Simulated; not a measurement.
# SrF5Cr, PBE with spin-orbit coupling: a self-consistent calculation at fixed positions

Program: an electronic-structure code (development build), plane waves with its own PAW datasets. The cell is a crystal's, with a point defect. It was generated, and needn't be a real material.

## Input

Lengths are in Å, energies in eV and positions fractional. Keys for the starting density, mixing and convergence are left out.

```yaml
crystal:
  lattice:
    - [3.554801, 2.026948, 2.29622]
    - [-3.543842, 2.036414, 2.2707]
    - [0.013678, -4.070138, 2.289539]
  atoms:
    - { symbol: Sr, position: [0.500812, 0.498014, 0.507197] }
    - { symbol: F, position: [0.256316, 0.889146, 0.261854] }
    - { symbol: F, position: [0.269168, 0.263527, 0.879945] }
    - { symbol: F, position: [0.734474, 0.10835, 0.742115] }
    - { symbol: F, position: [0.112893, 0.74369, 0.741735] }
    - { symbol: F, position: [0.743777, 0.74042, 0.117071] }
    - { symbol: Cr, position: [0.991193, 0.004079, 0.001548], spin: 3, spin_axis: [0.75758, 0.43197, 0.48936] }
kpoints:
  mp_grid: { grid: [4, 4, 4], shift: [0.5, 0.0, 0.0] }
magnetization:
  noncollinear: true
  spin_orbit: true
scf:
  occupations: { method: cold, width: 0.1579 }
hamiltonian:
  pseudopotentials: { kind: paw_fr }
  xc: pbe
basis:
  ecutwfc: 420
```

## Result

- Free energy: -10970.6736 eV per cell, -1567.2391 eV per atom (its zero depends on the PAW datasets)
- Energy extrapolated to zero smearing: -10970.6736 eV per cell
- Valence electrons: 59
- k-points at the start of the run: 64
- Spin: spinor wavefunctions
- Total spin moment of the cell: about (0.3, 0.2, 3.0) μB

Electrons near each atom are the smooth valence density's integral over a sphere (radii in Å: Sr 1.40, F 0.96, Cr 1.40). The spheres may overlap, only waves up to 11 Å⁻¹ are summed, and the values aren't ionic charges. The spin moments are the program's own, under a smooth weight round each atom that overlaps its neighbours', so an atom can show some of a neighbour's spin and they needn't add up to the total.

| Atom | Electrons | Spin moment (x, y, z), μB |
|---|---|---|
| Sr 1 | 7.93 | 0.00, 0.00, 0.01 |
| F 2 | 6.76 | 0.02, 0.02, 0.25 |
| F 3 | 6.75 | 0.02, 0.01, 0.22 |
| F 4 | 6.78 | 0.03, 0.02, 0.29 |
| F 5 | 6.74 | 0.02, 0.02, 0.23 |
| F 6 | 6.78 | 0.03, 0.02, 0.29 |
| Cr 7 | 15.34 | 0.22, 0.17, 2.46 |

Long-wave Fourier components of the smooth valence density, as its integral over the cell times exp(-iG·r), in electrons:

| h k l | d, Å | Re | Im |
|---|---|---|---|
| 1 0 0 | 4.581 | 7.46 | -3.63 |
| 0 0 1 | 4.563 | 12.9 | 6.79 |
| 0 1 0 | 4.559 | 13.3 | 6.21 |
| 1 -1 0 | 3.549 | 15.3 | -4.24 |
| 0 1 -1 | 3.534 | 4.54 | 0.11 |
| 1 0 -1 | 3.525 | 14.6 | -2.60 |
| 1 0 1 | 3.003 | 13.0 | 4.20 |
| 1 1 0 | 2.986 | 12.7 | 5.48 |
| 0 1 1 | 2.985 | 21.7 | -1.08 |
| 1 -1 1 | 2.811 | 9.15 | -2.73 |
| 1 -1 -1 | 2.792 | 16.8 | 4.58 |
| 1 1 -1 | 2.785 | 10.1 | -2.57 |
| 2 0 0 | 2.291 | -6.63 | -3.49 |
| 1 1 1 | 2.285 | -14.6 | 3.09 |

This state isn't known to be the ground state.
